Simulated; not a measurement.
# O8Ga4Ca2, r2SCAN: a self-consistent calculation at fixed positions

Program: an electronic-structure code (development build), plane waves with its own PAW datasets. The cell is a known structure type with other elements put in, then strained and with its atoms displaced. It was generated, and needn't be a real material.

## Input

Lengths are in Å, energies in eV and positions fractional. Keys for the starting density, mixing and convergence are left out.

```yaml
crystal:
  lattice:
    - [5.608708, -0.048516, -0.050991]
    - [-0.032857, 3.880671, 0.036028]
    - [-1.466514, 0.078373, 7.054936]
  atoms:
    - { symbol: O, position: [0.622395, 0.2725, 0.096214] }
    - { symbol: O, position: [0.372608, 0.780482, 0.9115] }
    - { symbol: O, position: [0.170681, 0.202449, 0.088689] }
    - { symbol: O, position: [0.876006, 0.77142, 0.927762] }
    - { symbol: Ga, position: [0.328083, 0.263694, 0.877495] }
    - { symbol: Ga, position: [0.640875, 0.82964, 0.10944] }
    - { symbol: Ca, position: [0.750443, 0.230149, 0.424814] }
    - { symbol: Ca, position: [0.250384, 0.763749, 0.549792] }
    - { symbol: O, position: [0.54607, 0.251305, 0.699808] }
    - { symbol: O, position: [0.501988, 0.742492, 0.298758] }
    - { symbol: O, position: [0.08196, 0.267811, 0.678828] }
    - { symbol: O, position: [0.964646, 0.737531, 0.318628] }
    - { symbol: Ga, position: [0.838418, 0.184163, 0.900996] }
    - { symbol: Ga, position: [0.157253, 0.679744, 0.136852] }
kpoints:
  mp_grid: { grid: [4, 5, 3], shift: [0.5, 0.5, 0.0] }
magnetization:
  spin_polarized: false
scf:
  occupations: { method: fermi_dirac }
  lower_state_search: "off"
hamiltonian:
  pseudopotentials: { kind: paw }
  xc: r2scan
basis:
  ecutwfc: 500
```

## Result

- Free energy: -23361.6423 eV per cell, -1668.6887 eV per atom (its zero depends on the PAW datasets)
- Energy extrapolated to zero smearing: -23361.6423 eV per cell
- Valence electrons: 120
- k-points at the start of the run: 30
- Spin: not polarised

Electrons near each atom are the smooth valence density's integral over a sphere (radii in Å: O 0.95, Ga 1.40, Ca 1.40). The spheres may overlap, only waves up to 11 Å⁻¹ are summed, and the values aren't ionic charges.

| Atom | Electrons |
|---|---|
| O 1 | 5.93 |
| O 2 | 5.88 |
| O 3 | 5.85 |
| O 4 | 5.96 |
| Ga 5 | 13.67 |
| Ga 6 | 14.14 |
| Ca 7 | 8.56 |
| Ca 8 | 8.69 |
| O 9 | 5.74 |
| O 10 | 5.85 |
| O 11 | 5.80 |
| O 12 | 5.81 |
| Ga 13 | 13.44 |
| Ga 14 | 12.96 |

Long-wave Fourier components of the smooth valence density, as its integral over the cell times exp(-iG·r), in electrons:

| h k l | d, Å | Re | Im |
|---|---|---|---|
| 0 0 1 | 7.040 | 30.3 | -3.35 |
| 1 0 0 | 5.481 | -2.27 | -2.01 |
| 1 0 -1 | 4.853 | -9.97 | 1.18 |
| 1 0 1 | 3.939 | 4.93 | 0.73 |
| 0 1 0 | 3.880 | 6.33 | -1.09 |
| 0 0 2 | 3.520 | 7.25 | 0.24 |
| 0 1 1 | 3.425 | 32.0 | 0.45 |
| 0 1 -1 | 3.372 | -22.3 | -3.68 |
| 1 0 -2 | 3.297 | 12.5 | 0.90 |
| 1 -1 0 | 3.186 | -11.1 | 8.19 |
| 1 1 0 | 3.147 | 6.52 | 9.94 |
| 1 -1 -1 | 3.067 | 8.17 | -0.21 |
| 1 1 -1 | 2.995 | -12.7 | 4.68 |
| 1 1 1 | 2.765 | -8.78 | 6.27 |

This state isn't known to be the ground state.
